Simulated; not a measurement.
# F6AsKMg2H4, a composed functional: a self-consistent calculation at fixed positions

Program: an electronic-structure code (development build), plane waves with its own PAW datasets. The cell is a stack of two films. It was generated, and needn't be a real material.

## Input

Lengths are in Å, energies in eV and positions fractional. Keys for the starting density, mixing and convergence are left out.

```yaml
crystal:
  lattice:
    - [4.758882, 0.047216, 0.027989]
    - [-0.376528, -4.738476, -0.080541]
    - [0.050579, 0.142709, 9.042486]
  atoms:
    - { symbol: F, position: [0.697908, 0.282354, 0.168899] }
    - { symbol: F, position: [0.629926, 0.87454, 0.414354] }
    - { symbol: F, position: [0.274279, 0.170023, 0.382784] }
    - { symbol: F, position: [0.15031, 0.680162, 0.298784] }
    - { symbol: F, position: [0.145254, 0.090209, 0.023183] }
    - { symbol: F, position: [0.523407, 0.751446, 0.069542] }
    - { symbol: As, position: [0.423022, 0.988534, 0.234674] }
    - { symbol: K, position: [0.845299, 0.371624, 0.532059] }
    - { symbol: Mg, position: [0.731776, 0.119198, 0.91098] }
    - { symbol: Mg, position: [0.307101, 0.720082, 0.723168] }
    - { symbol: H, position: [0.029857, 0.500674, 0.922126] }
    - { symbol: H, position: [0.522872, 0.35912, 0.70572] }
    - { symbol: H, position: [0.453586, 0.863596, 0.889956] }
    - { symbol: H, position: [0.97114, 0.958858, 0.731384] }
kpoints:
  mp_grid: { grid: [4, 4, 2], shift: [0.5, 0.0, 0.5] }
magnetization:
  spin_polarized: false
scf:
  occupations: { method: methfessel_paxton, width: 0.1228 }
  lower_state_search: "off"
hamiltonian:
  pseudopotentials: { kind: paw }
  xc: { exchange: rpbe, correlation: pbe }
basis:
  ecutwfc: 420
```

## Result

- Free energy: -15180.8818 eV per cell, -1084.3487 eV per atom (its zero depends on the PAW datasets)
- Energy extrapolated to zero smearing: -15180.8836 eV per cell
- Valence electrons: 90
- k-points at the start of the run: 16
- Spin: not polarised

Electrons near each atom are the smooth valence density's integral over a sphere (radii in Å: F 0.96, As 1.40, K 1.40, Mg 1.40, H 0.66). The spheres may overlap, only waves up to 11 Å⁻¹ are summed, and the values aren't ionic charges.

| Atom | Electrons |
|---|---|
| F 1 | 6.65 |
| F 2 | 6.67 |
| F 3 | 6.76 |
| F 4 | 6.66 |
| F 5 | 6.61 |
| F 6 | 6.66 |
| As 7 | 14.72 |
| K 8 | 7.87 |
| Mg 9 | 8.81 |
| Mg 10 | 8.81 |
| H 11 | 0.53 |
| H 12 | 0.63 |
| H 13 | 0.69 |
| H 14 | 0.63 |

Long-wave Fourier components of the smooth valence density, as its integral over the cell times exp(-iG·r), in electrons:

| h k l | d, Å | Re | Im |
|---|---|---|---|
| 0 0 1 | 9.039 | 4.29 | -19.6 |
| 1 0 0 | 4.740 | -16.6 | -4.61 |
| 0 1 0 | 4.733 | 20.9 | 0.15 |
| 0 0 2 | 4.519 | -5.67 | 4.30 |
| 0 1 -1 | 4.249 | 12.0 | 9.14 |
| 1 0 1 | 4.213 | -9.21 | 13.2 |
| 1 0 -1 | 4.183 | 1.12 | -7.85 |
| 0 1 1 | 4.138 | 7.59 | -14.3 |
| 1 -1 0 | 3.509 | -27.1 | 5.36 |
| 0 1 -2 | 3.322 | -2.58 | -21.5 |
| 1 -1 1 | 3.305 | -9.47 | 9.48 |
| 1 0 2 | 3.285 | 11.2 | 19.8 |
| 1 0 -2 | 3.257 | 8.86 | 13.4 |
| 1 -1 -1 | 3.238 | 11.5 | -0.74 |

This state isn't known to be the ground state.
